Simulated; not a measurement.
# O2Np2I2, revPBE +U with spin-orbit coupling: a self-consistent calculation at fixed positions

Program: an electronic-structure code (development build), plane waves with its own PAW datasets. The cell matches entry 4031410 of the Crystallography Open Database, at 1.000 times its volume per atom.

## Input

Lengths are in Å, energies in eV and positions fractional. Keys for the starting density, mixing and convergence are left out.

```yaml
crystal:
  lattice:
    - [4.050327, 0.0, 0.0]
    - [0.0, 4.050327, 0.0]
    - [0.0, 0.0, 9.191473]
  atoms:
    - { symbol: O, position: [0.0, 0.0, 0.0] }
    - { symbol: O, position: [0.5, 0.5, 0.0] }
    - { symbol: Np, position: [0.0, 0.5, 0.1311], spin: 3, spin_axis: [0.0, 0.0, 1.0] }
    - { symbol: Np, position: [0.5, 0.0, 0.8689], spin: -3, spin_axis: [0.0, 0.0, 1.0] }
    - { symbol: I, position: [0.0, 0.5, 0.6699] }
    - { symbol: I, position: [0.5, 0.0, 0.3301] }
kpoints:
  mp_grid: { grid: [5, 5, 2], shift: [0.5, 0.5, 0.5] }
magnetization:
  noncollinear: true
  spin_orbit: true
scf:
  occupations: { method: fermi_dirac }
hamiltonian:
  pseudopotentials: { kind: paw_fr }
  xc: revpbe
  hubbard:
    projectors: all-electron-ortho-atomic
    sites: [{ species: Np, l: f, u_eff: 7.38 }]
basis:
  ecutwfc: 420
```

## Result

- Free energy: -45527.3900 eV per cell, -7587.8983 eV per atom (its zero depends on the PAW datasets)
- Energy extrapolated to zero smearing: -45527.3900 eV per cell
- Valence electrons: 76
- k-points at the start of the run: 50 (the crystal's symmetry wasn't imposed)
- Spin: spinor wavefunctions
- Total spin moment of the cell: about (-2.5, 2.5, 0.0) μB

Electrons near each atom are the smooth valence density's integral over a sphere (radii in Å: O 0.95, Np 1.40, I 1.40). The spheres may overlap, only waves up to 11 Å⁻¹ are summed, and the values aren't ionic charges. The spin moments are the program's own, under a smooth weight round each atom that overlaps its neighbours', so an atom can show some of a neighbour's spin and they needn't add up to the total.

| Atom | Electrons | Spin moment (x, y, z), μB |
|---|---|---|
| O 1 | 5.76 | -0.05, 0.05, 0.00 |
| O 2 | 5.76 | -0.05, 0.05, 0.00 |
| Np 3 | 12.10 | -1.04, 1.04, 2.55 |
| Np 4 | 12.10 | -1.04, 1.04, -2.55 |
| I 5 | 15.17 | 0.00, 0.00, 0.01 |
| I 6 | 15.17 | 0.00, 0.00, -0.01 |

Eigenvalues of the Hubbard occupation matrices (spin and orbital together):

- Np 3 5f: 0.01 0.01 0.01 0.01 0.01 0.01 0.01 0.01 0.02 0.02 0.99 0.99 0.99 0.99
- Np 4 5f: 0.01 0.01 0.01 0.01 0.01 0.01 0.01 0.01 0.02 0.02 0.99 0.99 0.99 0.99

Long-wave Fourier components of the smooth valence density, as the integral over the cell of the density times exp(-iG·r), in electrons:

| h k l | d, Å | Re | Im |
|---|---|---|---|
| 0 0 1 | 9.191 | 14.6 | 0.00 |
| 0 0 2 | 4.596 | -4.97 | 0.00 |
| 0 1 1 | 3.706 | -0.01 | -8.49 |
| 0 1 -1 | 3.706 | 0.01 | 8.49 |
| 1 0 1 | 3.706 | -0.01 | 8.49 |
| 1 0 -1 | 3.706 | 0.01 | -8.49 |
| 0 0 3 | 3.064 | 19.0 | 0.00 |
| 0 1 2 | 3.039 | -0.02 | 30.9 |
| 0 1 -2 | 3.039 | 0.02 | -30.9 |
| 1 0 2 | 3.039 | -0.02 | -30.9 |
| 1 0 -2 | 3.039 | 0.02 | 30.9 |
| 1 1 0 | 2.864 | -23.0 | 0.00 |
| 1 -1 0 | 2.864 | -23.0 | 0.03 |
| 1 1 1 | 2.734 | 9.58 | 0.00 |

This state isn't known to be the ground state. An open f shell has many self-consistent states, and a run often ends in a higher one.
